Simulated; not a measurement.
# Bi2O4BrHo, r2SCAN: a self-consistent calculation at fixed positions

Program: an electronic-structure code (development build), plane waves with its own PAW datasets. The cell is a known structure type with other elements put in, then strained and with its atoms displaced. It was generated, and needn't be a real material.

## Input

Lengths are in Å, energies in eV and positions fractional. Keys for the starting density, mixing and convergence are left out.

```yaml
crystal:
  lattice:
    - [3.796876, -0.042484, 0.064559]
    - [-0.042484, 3.673852, 0.152205]
    - [0.15291, 0.360501, 8.893833]
  atoms:
    - { symbol: Bi, position: [0.496884, 0.519888, 0.722287] }
    - { symbol: Bi, position: [0.473884, 0.502517, 0.271594] }
    - { symbol: O, position: [0.507411, 0.98608, 0.853312] }
    - { symbol: O, position: [0.008215, 0.501295, 0.84844] }
    - { symbol: O, position: [0.491999, 0.005803, 0.153942] }
    - { symbol: O, position: [0.001574, 0.491527, 0.159635] }
    - { symbol: Br, position: [0.007367, 0.004241, 0.497483] }
    - { symbol: Ho, position: [0.985432, 0.973022, 0.005084] }
kpoints:
  mp_grid: { grid: [5, 5, 2], shift: [0.0, 0.5, 0.0] }
magnetization:
  spin_polarized: false
scf:
  occupations: { method: fermi_dirac, width: 0.0488 }
  lower_state_search: standard
hamiltonian:
  pseudopotentials: { kind: paw }
  xc: r2scan
basis:
  ecutwfc: 500
```

## Result

- Free energy: -41222.1504 eV per cell, -5152.7688 eV per atom (its zero depends on the PAW datasets)
- Energy extrapolated to zero smearing: -41222.0828 eV per cell
- Valence electrons: 82
- k-points at the start of the run: 26
- Spin: not polarised

Electrons near each atom are the smooth valence density's integral over a sphere (radii in Å: Bi 1.40, O 0.95, Br 1.40, Ho 1.40). The spheres may overlap, only waves up to 11 Å⁻¹ are summed, and the values aren't ionic charges.

| Atom | Electrons |
|---|---|
| Bi 1 | 12.84 |
| Bi 2 | 13.01 |
| O 3 | 5.78 |
| O 4 | 5.78 |
| O 5 | 5.84 |
| O 6 | 5.84 |
| Br 7 | 6.18 |
| Ho 8 | 19.11 |

Long-wave Fourier components of the smooth valence density, as its integral over the cell times exp(-iG·r), in electrons:

| h k l | d, Å | Re | Im |
|---|---|---|---|
| 0 0 1 | 8.867 | 22.4 | -1.12 |
| 0 0 2 | 4.434 | -6.33 | -1.29 |
| 1 0 0 | 3.794 | 0.47 | -0.84 |
| 0 1 0 | 3.664 | 0.27 | 3.79 |
| 1 0 1 | 3.534 | 12.4 | 0.98 |
| 0 1 1 | 3.489 | 12.5 | 2.02 |
| 1 0 -1 | 3.444 | 15.2 | 2.14 |
| 0 1 -1 | 3.292 | 15.4 | 2.75 |
| 0 0 3 | 2.956 | 0.17 | 0.26 |
| 0 1 2 | 2.946 | 30.8 | 0.92 |
| 1 0 2 | 2.935 | 30.1 | 2.36 |
| 1 0 -2 | 2.833 | 28.7 | 2.60 |
| 0 1 -2 | 2.716 | 28.9 | 1.48 |
| 1 -1 0 | 2.669 | 11.5 | 1.83 |

This state isn't known to be the ground state.
